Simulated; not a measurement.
# Mn8Sb4, a composed functional: a self-consistent calculation at fixed positions

Program: an electronic-structure code (development build), plane waves with its own PAW datasets. The cell is a known structure type with other elements put in, at an estimated volume. It was generated, and needn't be a real material.

## Input

Lengths are in Å, energies in eV and positions fractional. Keys for the starting density, mixing and convergence are left out.

```yaml
crystal:
  lattice:
    - [2.695073, 4.668004, 0.0]
    - [-2.695073, 4.668004, 0.0]
    - [0.0, 0.0, 8.799177]
  atoms:
    - { symbol: Mn, position: [0.0, 0.0, 0.0] }
    - { symbol: Mn, position: [0.0, 0.0, 0.5] }
    - { symbol: Mn, position: [0.833, 0.833, 0.25] }
    - { symbol: Mn, position: [0.167, 0.666, 0.75] }
    - { symbol: Mn, position: [0.334, 0.833, 0.25] }
    - { symbol: Mn, position: [0.167, 0.167, 0.75] }
    - { symbol: Mn, position: [0.833, 0.334, 0.25] }
    - { symbol: Mn, position: [0.666, 0.167, 0.75] }
    - { symbol: Sb, position: [0.3333, 0.3334, 0.063] }
    - { symbol: Sb, position: [0.6666, 0.6667, 0.563] }
    - { symbol: Sb, position: [0.3333, 0.3334, 0.437] }
    - { symbol: Sb, position: [0.6667, 0.6667, 0.937] }
kpoints:
  mp_grid: { grid: [4, 4, 2], shift: [0.0, 0.0, 0.0] }
magnetization:
  spin_polarized: false
scf:
  occupations: { method: gaussian, width: 0.218 }
  lower_state_search: "off"
hamiltonian:
  pseudopotentials: { kind: paw }
  xc: { exchange: { slater: 0.51, rpbe: 0.49 }, correlation: pbe }
basis:
  ecutwfc: 420
```

## Result

- Free energy: -56388.5299 eV per cell, -4699.0442 eV per atom (its zero depends on the PAW datasets)
- Energy extrapolated to zero smearing: -56388.1954 eV per cell
- Valence electrons: 180
- k-points at the start of the run: 14
- Spin: not polarised

Electrons near each atom are the smooth valence density's integral over a sphere (radii in Å: Mn 1.40, Sb 1.40). The spheres may overlap, only waves up to 11 Å⁻¹ are summed, and the values aren't ionic charges.

| Atom | Electrons |
|---|---|
| Mn 1 | 14.28 |
| Mn 2 | 14.28 |
| Mn 3 | 14.28 |
| Mn 4 | 14.28 |
| Mn 5 | 14.28 |
| Mn 6 | 14.28 |
| Mn 7 | 14.28 |
| Mn 8 | 14.28 |
| Sb 9 | 12.92 |
| Sb 10 | 12.92 |
| Sb 11 | 12.92 |
| Sb 12 | 12.92 |

Long-wave Fourier components of the smooth valence density, as the integral over the cell of the density times exp(-iG·r), in electrons:

| h k l | d, Å | Re | Im |
|---|---|---|---|
| 1 0 0 | 4.668 | 14.7 | 0.00 |
| 1 1 0 | 4.668 | 14.7 | 0.00 |
| 0 1 0 | 4.668 | 14.7 | 0.01 |
| 0 0 2 | 4.400 | -18.0 | 0.00 |
| 1 0 1 | 4.124 | 6.54 | 0.00 |
| 1 0 -1 | 4.124 | -6.53 | 0.01 |
| 1 1 1 | 4.124 | -6.54 | 0.00 |
| 1 1 -1 | 4.124 | 6.53 | 0.01 |
| 0 1 1 | 4.124 | 6.53 | 0.00 |
| 0 1 -1 | 4.124 | -6.53 | 0.00 |
| 1 0 2 | 3.202 | -2.16 | 0.00 |
| 1 0 -2 | 3.202 | -2.16 | -0.01 |
| 1 1 2 | 3.202 | -2.16 | 0.00 |
| 1 1 -2 | 3.202 | -2.16 | 0.01 |

This state isn't known to be the ground state. Spin polarisation was switched off, and a magnetic state may lie much lower.
